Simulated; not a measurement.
# Ni2S2, PBE: a self-consistent calculation at fixed positions

Program: an electronic-structure code (development build), plane waves with its own PAW datasets. The cell is a slab in vacuum. It was generated, and needn't be a real material.

## Input

Lengths are in Å, energies in eV and positions fractional. Keys for the starting density, mixing and convergence are left out.

```yaml
crystal:
  lattice:
    - [3.533299, 0.0, 0.0]
    - [-1.753072, 6.311976, 0.0]
    - [0.0, 0.0, 11.855219]
  atoms:
    - { symbol: Ni, position: [0.902808, 0.074092, 0.065246] }
    - { symbol: Ni, position: [0.686524, 0.681919, 0.179905] }
    - { symbol: S, position: [0.262945, 0.808836, 0.045917] }
    - { symbol: S, position: [0.525625, 0.338318, 0.085249] }
kpoints:
  mp_grid: { grid: [5, 3, 1], shift: [0.5, 0.5, 0.0] }
magnetization:
  spin_polarized: false
scf:
  occupations: { method: fermi_dirac }
  lower_state_search: "off"
hamiltonian:
  pseudopotentials: { kind: paw }
  xc: pbe
basis:
  ecutwfc: 420
```

## Result

- Free energy: -13481.4864 eV per cell, -3370.3716 eV per atom (its zero depends on the PAW datasets)
- Energy extrapolated to zero smearing: -13481.3687 eV per cell
- Valence electrons: 48
- k-points at the start of the run: 8
- Spin: not polarised

Electrons near each atom are the smooth valence density's integral over a sphere (radii in Å: Ni 1.38, S 1.32). The spheres may overlap, only waves up to 11 Å⁻¹ are summed, and the values aren't ionic charges.

| Atom | Electrons |
|---|---|
| Ni 1 | 17.26 |
| Ni 2 | 17.07 |
| S 3 | 5.13 |
| S 4 | 5.10 |

Long-wave Fourier components of the smooth valence density, as its integral over the cell times exp(-iG·r), in electrons:

| h k l | d, Å | Re | Im |
|---|---|---|---|
| 0 0 1 | 11.855 | 34.0 | -27.4 |
| 0 1 0 | 6.312 | 7.14 | 7.97 |
| 0 0 2 | 5.928 | 7.16 | -31.8 |
| 0 1 1 | 5.572 | 19.6 | 1.43 |
| 0 1 -1 | 5.572 | 0.33 | -0.65 |
| 0 1 2 | 4.321 | 18.5 | -16.2 |
| 0 1 -2 | 4.321 | 8.76 | -7.97 |
| 0 0 3 | 3.952 | -7.47 | -17.0 |
| 1 0 0 | 3.404 | 2.80 | 18.7 |
| 1 -1 0 | 3.401 | 19.3 | 8.37 |
| 0 1 3 | 3.349 | 1.19 | -25.4 |
| 0 1 -3 | 3.349 | 20.2 | -0.12 |
| 1 0 1 | 3.272 | 19.8 | 12.4 |
| 1 0 -1 | 3.272 | -8.83 | 8.62 |

This state isn't known to be the ground state.
